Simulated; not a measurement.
# Pt4O4, a composed functional: a self-consistent calculation at fixed positions

Program: an electronic-structure code (development build), plane waves with its own PAW datasets. The cell is strained, with displaced atoms. It was generated, and needn't be a real material.

## Input

Lengths are in Å, energies in eV and positions fractional. Keys for the starting density, mixing and convergence are left out.

```yaml
crystal:
  lattice:
    - [-2.518708, 2.715324, 5.144395]
    - [2.871635, -2.7495, 5.337947]
    - [2.591639, 2.62888, 0.079688]
  atoms:
    - { symbol: Pt, position: [0.960416, 0.015747, 0.035416] }
    - { symbol: Pt, position: [0.955585, 0.520201, 0.556097] }
    - { symbol: Pt, position: [0.497327, 0.002207, 0.55064] }
    - { symbol: Pt, position: [0.512724, 0.535282, 0.079023] }
    - { symbol: O, position: [0.280526, 0.25184, 0.033391] }
    - { symbol: O, position: [0.247261, 0.752954, 0.523056] }
    - { symbol: O, position: [0.753417, 0.223966, 0.456991] }
    - { symbol: O, position: [0.776023, 0.742908, 0.004572] }
kpoints:
  mp_grid: { grid: [3, 3, 5], shift: [0.5, 0.5, 0.5] }
magnetization:
  spin_polarized: false
scf:
  occupations: { method: methfessel_paxton, width: 0.0182 }
  lower_state_search: "off"
hamiltonian:
  pseudopotentials: { kind: paw }
  xc: { exchange: rpw86, correlation: lyp }
basis:
  ecutwfc: 420
```

## Result

- Free energy: -52628.3572 eV per cell, -6578.5446 eV per atom (its zero depends on the PAW datasets)
- Energy extrapolated to zero smearing: -52628.3571 eV per cell
- Valence electrons: 96
- k-points at the start of the run: 23
- Spin: not polarised

Electrons near each atom are the smooth valence density's integral over a sphere (radii in Å: Pt 1.40, O 0.95). The spheres may overlap, only waves up to 11 Å⁻¹ are summed, and the values aren't ionic charges.

| Atom | Electrons |
|---|---|
| Pt 1 | 16.35 |
| Pt 2 | 16.34 |
| Pt 3 | 16.29 |
| Pt 4 | 16.31 |
| O 5 | 5.26 |
| O 6 | 5.28 |
| O 7 | 5.34 |
| O 8 | 5.35 |

Long-wave Fourier components of the smooth valence density, as the integral over the cell of the density times exp(-iG·r), in electrons:

| h k l | d, Å | Re | Im |
|---|---|---|---|
| 0 1 0 | 6.343 | 1.11 | 3.73 |
| 1 0 0 | 6.038 | -1.00 | 9.06 |
| 1 1 0 | 5.232 | -0.57 | -2.00 |
| 1 -1 0 | 3.834 | 0.06 | -0.48 |
| 0 0 1 | 3.689 | -0.34 | -2.22 |
| 1 2 0 | 3.239 | 3.59 | 6.88 |
| 0 1 1 | 3.208 | -2.04 | 2.00 |
| 1 0 1 | 3.201 | 2.11 | 4.31 |
| 0 2 0 | 3.172 | 25.7 | -11.8 |
| 0 1 -1 | 3.170 | 2.15 | -2.44 |
| 2 1 0 | 3.115 | 0.96 | 3.82 |
| 1 0 -1 | 3.096 | -0.07 | -2.27 |
| 1 1 1 | 3.079 | 23.0 | -13.0 |
| 2 0 0 | 3.019 | 23.1 | 12.6 |

This state isn't known to be the ground state.
